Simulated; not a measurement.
# ScBPd3, a composed functional: a self-consistent calculation at fixed positions

Program: an electronic-structure code (development build), plane waves with its own PAW datasets. The cell is a known structure type with other elements put in, then strained and with its atoms displaced. It was generated, and needn't be a real material.

## Input

Lengths are in Å, energies in eV and positions fractional. Keys for the starting density, mixing and convergence are left out.

```yaml
crystal:
  lattice:
    - [4.043542, 0.019093, -0.028381]
    - [0.019093, 3.953109, -0.021252]
    - [-0.028381, -0.021252, 4.127066]
  atoms:
    - { symbol: Sc, position: [0.991845, 0.986097, 0.986602] }
    - { symbol: B, position: [0.494505, 0.502315, 0.496643] }
    - { symbol: Pd, position: [0.027497, 0.487483, 0.541394] }
    - { symbol: Pd, position: [0.510281, 0.016349, 0.534159] }
    - { symbol: Pd, position: [0.490447, 0.511281, 0.955247] }
kpoints:
  mp_grid: { grid: [5, 5, 4], shift: [0.0, 0.5, 0.5] }
magnetization:
  spin_polarized: false
scf:
  occupations: { method: fermi_dirac, width: 0.0152 }
  lower_state_search: "off"
hamiltonian:
  pseudopotentials: { kind: paw }
  xc:
    exchange: { pbe: { weight: 1.0, kappa: 1.19, mu: 0.2505 } }
    correlation: pbesol
basis:
  ecutwfc: 420
```

## Result

- Free energy: -23343.1007 eV per cell, -4668.6201 eV per atom (its zero depends on the PAW datasets)
- Energy extrapolated to zero smearing: -23343.0986 eV per cell
- Valence electrons: 68
- k-points at the start of the run: 50
- Spin: not polarised

Electrons near each atom are the smooth valence density's integral over a sphere (radii in Å: Sc 1.40, B 1.15, Pd 1.40). The spheres may overlap, only waves up to 11 Å⁻¹ are summed, and the values aren't ionic charges.

| Atom | Electrons |
|---|---|
| Sc 1 | 9.65 |
| B 2 | 3.92 |
| Pd 3 | 17.90 |
| Pd 4 | 17.92 |
| Pd 5 | 17.91 |

Long-wave Fourier components of the smooth valence density, as its integral over the cell times exp(-iG·r), in electrons:

| h k l | d, Å | Re | Im |
|---|---|---|---|
| 0 0 1 | 4.127 | -8.03 | 11.3 |
| 1 0 0 | 4.043 | -8.34 | -2.03 |
| 0 1 0 | 3.953 | -8.13 | -0.83 |
| 1 0 -1 | 2.908 | -3.75 | 3.00 |
| 0 1 -1 | 2.869 | -3.79 | 6.33 |
| 1 0 1 | 2.868 | -2.71 | -1.22 |
| 1 1 0 | 2.840 | -3.75 | 3.67 |
| 0 1 1 | 2.840 | -3.36 | 0.21 |
| 1 -1 0 | 2.813 | -3.63 | 3.64 |
| 1 1 -1 | 2.358 | 31.1 | -0.50 |
| 1 -1 -1 | 2.327 | 30.8 | 0.33 |
| 1 -1 1 | 2.322 | 29.0 | -2.19 |
| 1 1 1 | 2.321 | 29.4 | -3.05 |
| 0 0 2 | 2.063 | 25.0 | -2.16 |

This state isn't known to be the ground state.
